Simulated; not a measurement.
# Pd2Nb2Sb2PbMnRh2, a composed functional: a self-consistent calculation at fixed positions

Program: an electronic-structure code (development build), plane waves with its own PAW datasets. The cell is a stack of two films. It was generated, and needn't be a real material.

## Input

Lengths are in Å, energies in eV and positions fractional. Keys for the starting density, mixing and convergence are left out.

```yaml
crystal:
  lattice:
    - [4.318617, 0.035967, 0.101652]
    - [2.12816, -3.690352, 0.04222]
    - [0.255098, 0.024939, 10.768452]
  atoms:
    - { symbol: Pd, position: [0.121891, 0.821281, 0.145026] }
    - { symbol: Pd, position: [0.456624, 0.127539, 0.453685] }
    - { symbol: Nb, position: [0.424515, 0.133716, 0.242643] }
    - { symbol: Nb, position: [0.746945, 0.461859, 0.522097] }
    - { symbol: Sb, position: [0.77729, 0.442654, 0.071416] }
    - { symbol: Sb, position: [0.185708, 0.78726, 0.381982] }
    - { symbol: Pb, position: [0.750171, 0.426752, 0.769112] }
    - { symbol: Mn, position: [0.376285, 0.081766, 0.930607] }
    - { symbol: Rh, position: [0.325445, 0.119622, 0.669853] }
    - { symbol: Rh, position: [0.994493, 0.813099, 0.831138] }
kpoints:
  mp_grid: { grid: [5, 5, 2], shift: [0.5, 0.0, 0.5] }
magnetization:
  spin_polarized: false
scf:
  occupations: { method: fermi_dirac }
  lower_state_search: "off"
hamiltonian:
  pseudopotentials: { kind: paw }
  xc: { exchange: r2scan, correlation: pbe }
basis:
  ecutwfc: 500
```

## Result

- Free energy: -64739.2804 eV per cell, -6473.9280 eV per atom (its zero depends on the PAW datasets)
- Energy extrapolated to zero smearing: -64739.1006 eV per cell
- Valence electrons: 155
- k-points at the start of the run: 25
- Spin: not polarised

Electrons near each atom are the smooth valence density's integral over a sphere (radii in Å: Pd 1.40, Nb 1.40, Sb 1.40, Pb 1.40, Mn 1.40, Rh 1.40). The spheres may overlap, only waves up to 11 Å⁻¹ are summed, and the values aren't ionic charges.

| Atom | Electrons |
|---|---|
| Pd 1 | 17.82 |
| Pd 2 | 18.31 |
| Nb 3 | 11.66 |
| Nb 4 | 11.57 |
| Sb 5 | 13.36 |
| Sb 6 | 13.69 |
| Pb 7 | 12.66 |
| Mn 8 | 14.39 |
| Rh 9 | 16.60 |
| Rh 10 | 16.56 |

Long-wave Fourier components of the smooth valence density, as its integral over the cell times exp(-iG·r), in electrons:

| h k l | d, Å | Re | Im |
|---|---|---|---|
| 0 0 1 | 10.759 | -0.39 | 2.86 |
| 0 0 2 | 5.380 | -0.32 | 5.15 |
| 1 0 0 | 3.756 | -6.45 | -17.7 |
| 0 1 0 | 3.708 | 21.4 | -5.94 |
| 1 1 0 | 3.703 | -6.97 | -5.74 |
| 1 0 1 | 3.595 | 6.49 | 7.00 |
| 0 0 3 | 3.587 | -20.7 | -20.3 |
| 1 1 1 | 3.543 | 17.4 | -15.3 |
| 0 1 -1 | 3.510 | -11.1 | 13.9 |
| 0 1 1 | 3.501 | 8.25 | 8.66 |
| 1 0 -1 | 3.500 | 28.4 | 2.55 |
| 1 1 -1 | 3.461 | -0.46 | 11.2 |
| 1 0 2 | 3.144 | -6.50 | 3.15 |
| 1 1 2 | 3.106 | -25.3 | -12.7 |

This state isn't known to be the ground state.
